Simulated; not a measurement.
# OsW2B2, LDA with spin-orbit coupling: a self-consistent calculation at fixed positions

Program: an electronic-structure code (development build), plane waves with its own PAW datasets. The cell is a known structure type with other elements put in, at an estimated volume. It was generated, and needn't be a real material.

## Input

Lengths are in Å, energies in eV and positions fractional. Keys for the starting density, mixing and convergence are left out.

```yaml
crystal:
  lattice:
    - [0.0, 0.0, 3.266824]
    - [3.637517, -2.34652, 1.633412]
    - [3.637517, 2.34652, -1.633412]
  atoms:
    - { symbol: Os, position: [0.0, 0.0, 0.0] }
    - { symbol: W, position: [0.5, 0.705, 0.705] }
    - { symbol: W, position: [0.5, 0.295, 0.295] }
    - { symbol: B, position: [0.8, 0.7, 0.3] }
    - { symbol: B, position: [0.2, 0.3, 0.7] }
kpoints:
  mp_grid: { grid: [7, 5, 5], shift: [0.5, 0.0, 0.0] }
magnetization:
  noncollinear: true
  spin_orbit: true
scf:
  occupations: { method: fermi_dirac }
hamiltonian:
  pseudopotentials: { kind: paw_fr }
  xc: lda
basis:
  ecutwfc: 420
```

## Result

- Free energy: -31754.3243 eV per cell, -6350.8649 eV per atom (its zero depends on the PAW datasets)
- Energy extrapolated to zero smearing: -31754.2847 eV per cell
- Valence electrons: 50
- k-points at the start of the run: 54
- Spin: spinor wavefunctions, with every site's spin moment under 0.01 μB

Electrons near each atom are the smooth valence density's integral over a sphere (radii in Å: Os 1.40, W 1.40, B 1.15). The spheres may overlap, only waves up to 11 Å⁻¹ are summed, and the values aren't ionic charges.

| Atom | Electrons |
|---|---|
| Os 1 | 15.65 |
| W 2 | 12.73 |
| W 3 | 12.73 |
| B 4 | 3.31 |
| B 5 | 3.31 |

Long-wave Fourier components of the smooth valence density, as its integral over the cell times exp(-iG·r), in electrons:

| h k l | d, Å | Re | Im |
|---|---|---|---|
| 0 0 1 | 3.944 | 4.95 | 0.00 |
| 0 1 0 | 3.944 | 4.95 | 0.00 |
| 0 1 1 | 3.638 | -0.68 | 0.00 |
| 1 0 -1 | 2.980 | 10.4 | 0.00 |
| 1 1 0 | 2.980 | 10.4 | 0.00 |
| 1 0 0 | 2.681 | -3.98 | 0.00 |
| 1 1 -1 | 2.681 | -3.98 | 0.00 |
| 0 1 -1 | 2.346 | 15.7 | 0.00 |
| 1 0 -2 | 2.158 | 13.8 | 0.00 |
| 1 1 1 | 2.158 | 13.8 | 0.00 |
| 1 2 0 | 2.158 | 13.8 | 0.00 |
| 1 -1 -1 | 2.158 | 13.8 | 0.00 |
| 0 1 2 | 2.154 | 12.1 | 0.00 |
| 0 2 1 | 2.154 | 12.1 | 0.00 |

This state isn't known to be the ground state.
